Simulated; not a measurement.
# Se8In4Ag4, PBE: a self-consistent calculation at fixed positions

Program: an electronic-structure code (development build), plane waves with its own PAW datasets. The cell is a known structure type with other elements put in, then strained and with its atoms displaced. It was generated, and needn't be a real material.

## Input

Lengths are in Å, energies in eV and positions fractional. Keys for the starting density, mixing and convergence are left out.

```yaml
crystal:
  lattice:
    - [7.043358, -0.055409, 0.024582]
    - [-0.065514, 8.565636, 0.075419]
    - [0.023517, 0.061021, 6.869276]
  atoms:
    - { symbol: Se, position: [0.057207, 0.116886, 0.953026] }
    - { symbol: Se, position: [0.921135, 0.888799, 0.458164] }
    - { symbol: Se, position: [0.41535, 0.630808, 0.454302] }
    - { symbol: Se, position: [0.579889, 0.402225, 0.971609] }
    - { symbol: Se, position: [0.093339, 0.620859, 0.052282] }
    - { symbol: Se, position: [0.912683, 0.388764, 0.511017] }
    - { symbol: Se, position: [0.427877, 0.120094, 0.499339] }
    - { symbol: Se, position: [0.59301, 0.866779, 0.004975] }
    - { symbol: In, position: [0.094053, 0.125173, 0.632339] }
    - { symbol: In, position: [0.912338, 0.878767, 0.126559] }
    - { symbol: In, position: [0.42626, 0.613, 0.134565] }
    - { symbol: In, position: [0.536997, 0.364152, 0.598418] }
    - { symbol: Ag, position: [0.389919, 0.124174, 0.08282] }
    - { symbol: Ag, position: [0.583442, 0.848899, 0.61465] }
    - { symbol: Ag, position: [0.067064, 0.620324, 0.62374] }
    - { symbol: Ag, position: [0.909101, 0.385019, 0.108358] }
kpoints:
  mp_grid: { grid: [3, 2, 3], shift: [0.5, 0.5, 0.5] }
magnetization:
  spin_polarized: false
scf:
  occupations: { method: fermi_dirac }
  lower_state_search: "off"
hamiltonian:
  pseudopotentials: { kind: paw }
  xc: pbe
basis:
  ecutwfc: 420
```

## Result

- Free energy: -96508.0515 eV per cell, -6031.7532 eV per atom (its zero depends on the PAW datasets)
- Energy extrapolated to zero smearing: -96508.0513 eV per cell
- Valence electrons: 256
- k-points at the start of the run: 9
- Spin: not polarised

Electrons near each atom are the smooth valence density's integral over a sphere (radii in Å: Se 1.40, In 1.40, Ag 1.40). The spheres may overlap, only waves up to 11 Å⁻¹ are summed, and the values aren't ionic charges.

| Atom | Electrons |
|---|---|
| Se 1 | 15.38 |
| Se 2 | 15.26 |
| Se 3 | 15.39 |
| Se 4 | 15.19 |
| Se 5 | 15.23 |
| Se 6 | 15.10 |
| Se 7 | 15.21 |
| Se 8 | 15.17 |
| In 9 | 11.73 |
| In 10 | 11.78 |
| In 11 | 11.94 |
| In 12 | 11.60 |
| Ag 13 | 18.00 |
| Ag 14 | 18.10 |
| Ag 15 | 18.05 |
| Ag 16 | 18.14 |

Long-wave Fourier components of the smooth valence density, as the integral over the cell of the density times exp(-iG·r), in electrons:

| h k l | d, Å | Re | Im |
|---|---|---|---|
| 0 1 0 | 8.564 | -4.46 | 4.54 |
| 1 0 0 | 7.043 | 0.46 | -0.26 |
| 0 0 1 | 6.868 | 1.23 | -2.91 |
| 1 -1 0 | 5.482 | -4.33 | 1.15 |
| 0 1 1 | 5.405 | 4.76 | -7.89 |
| 1 1 0 | 5.398 | -14.4 | -3.39 |
| 0 1 -1 | 5.312 | -4.14 | -17.8 |
| 1 0 1 | 4.935 | 2.36 | -0.23 |
| 1 0 -1 | 4.900 | 2.18 | 1.33 |
| 1 -1 -1 | 4.297 | 3.82 | -7.90 |
| 0 2 0 | 4.282 | 8.01 | -2.04 |
| 1 1 1 | 4.279 | 5.85 | -15.0 |
| 1 -1 1 | 4.272 | 2.16 | -1.93 |
| 1 1 -1 | 4.210 | -2.81 | -3.86 |

This state isn't known to be the ground state.
